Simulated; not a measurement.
# O4Au4TiGd4, PBE: a self-consistent calculation at fixed positions

Program: an electronic-structure code (development build), plane waves with its own PAW datasets. The cell is a known structure type with other elements put in, then strained and with its atoms displaced. It was generated, and needn't be a real material.

## Input

Lengths are in Å, energies in eV and positions fractional. Keys for the starting density, mixing and convergence are left out.

```yaml
crystal:
  lattice:
    - [0.031954, 3.71961, -0.048724]
    - [7.61872, -1.792737, -0.006692]
    - [-3.259271, 1.941717, -8.440785]
  atoms:
    - { symbol: O, position: [0.33209, 0.031262, 0.397536] }
    - { symbol: O, position: [0.647045, 0.984244, 0.610809] }
    - { symbol: Au, position: [0.60349, 0.2243, 0.967154] }
    - { symbol: Au, position: [0.379244, 0.762426, 0.020192] }
    - { symbol: Au, position: [0.104978, 0.5614, 0.383871] }
    - { symbol: Au, position: [0.913679, 0.415891, 0.645012] }
    - { symbol: Ti, position: [0.005581, 0.012771, 0.992191] }
    - { symbol: Gd, position: [0.481251, 0.26627, 0.322971] }
    - { symbol: Gd, position: [0.546135, 0.720549, 0.659402] }
    - { symbol: O, position: [0.024404, 0.134298, 0.208423] }
    - { symbol: O, position: [0.002758, 0.856311, 0.771454] }
    - { symbol: Gd, position: [0.751818, 0.86092, 0.352777] }
    - { symbol: Gd, position: [0.208179, 0.139272, 0.694359] }
kpoints:
  mp_grid: { grid: [5, 3, 2], shift: [0.0, 0.0, 0.0] }
magnetization:
  spin_polarized: false
scf:
  occupations: { method: fermi_dirac }
  lower_state_search: "off"
hamiltonian:
  pseudopotentials: { kind: paw }
  xc: pbe
basis:
  ecutwfc: 420
```

## Result

- Free energy: -94680.1021 eV per cell, -7283.0848 eV per atom (its zero depends on the PAW datasets)
- Energy extrapolated to zero smearing: -94678.5392 eV per cell
- Valence electrons: 184
- k-points at the start of the run: 16
- Spin: not polarised

Electrons near each atom are the smooth valence density's integral over a sphere (radii in Å: O 0.95, Au 1.40, Ti 1.40, Gd 1.40). The spheres may overlap, only waves up to 11 Å⁻¹ are summed, and the values aren't ionic charges.

| Atom | Electrons |
|---|---|
| O 1 | 5.73 |
| O 2 | 5.79 |
| Au 3 | 17.95 |
| Au 4 | 17.79 |
| Au 5 | 17.98 |
| Au 6 | 17.90 |
| Ti 7 | 11.57 |
| Gd 8 | 16.22 |
| Gd 9 | 16.18 |
| O 10 | 5.77 |
| O 11 | 5.77 |
| Gd 12 | 16.06 |
| Gd 13 | 16.10 |

Long-wave Fourier components of the smooth valence density, as its integral over the cell times exp(-iG·r), in electrons:

| h k l | d, Å | Re | Im |
|---|---|---|---|
| 0 0 1 | 8.428 | -16.7 | 5.96 |
| 0 1 0 | 7.125 | 18.4 | -3.44 |
| 0 1 -1 | 6.770 | 19.7 | -4.88 |
| 0 1 1 | 4.676 | 19.1 | -3.71 |
| 0 1 -2 | 4.381 | 1.79 | 6.51 |
| 0 0 2 | 4.214 | 0.15 | 4.85 |
| 0 2 -1 | 3.808 | -25.1 | -4.25 |
| 1 0 0 | 3.589 | -6.01 | -1.50 |
| 1 -1 1 | 3.582 | -4.07 | -3.59 |
| 0 2 0 | 3.562 | -21.1 | -4.12 |
| 1 0 1 | 3.493 | -13.4 | 1.12 |
| 1 -1 0 | 3.418 | -6.66 | 3.74 |
| 0 2 -2 | 3.385 | 3.57 | -3.57 |
| 1 -1 2 | 3.187 | -7.63 | 4.25 |

This state isn't known to be the ground state.
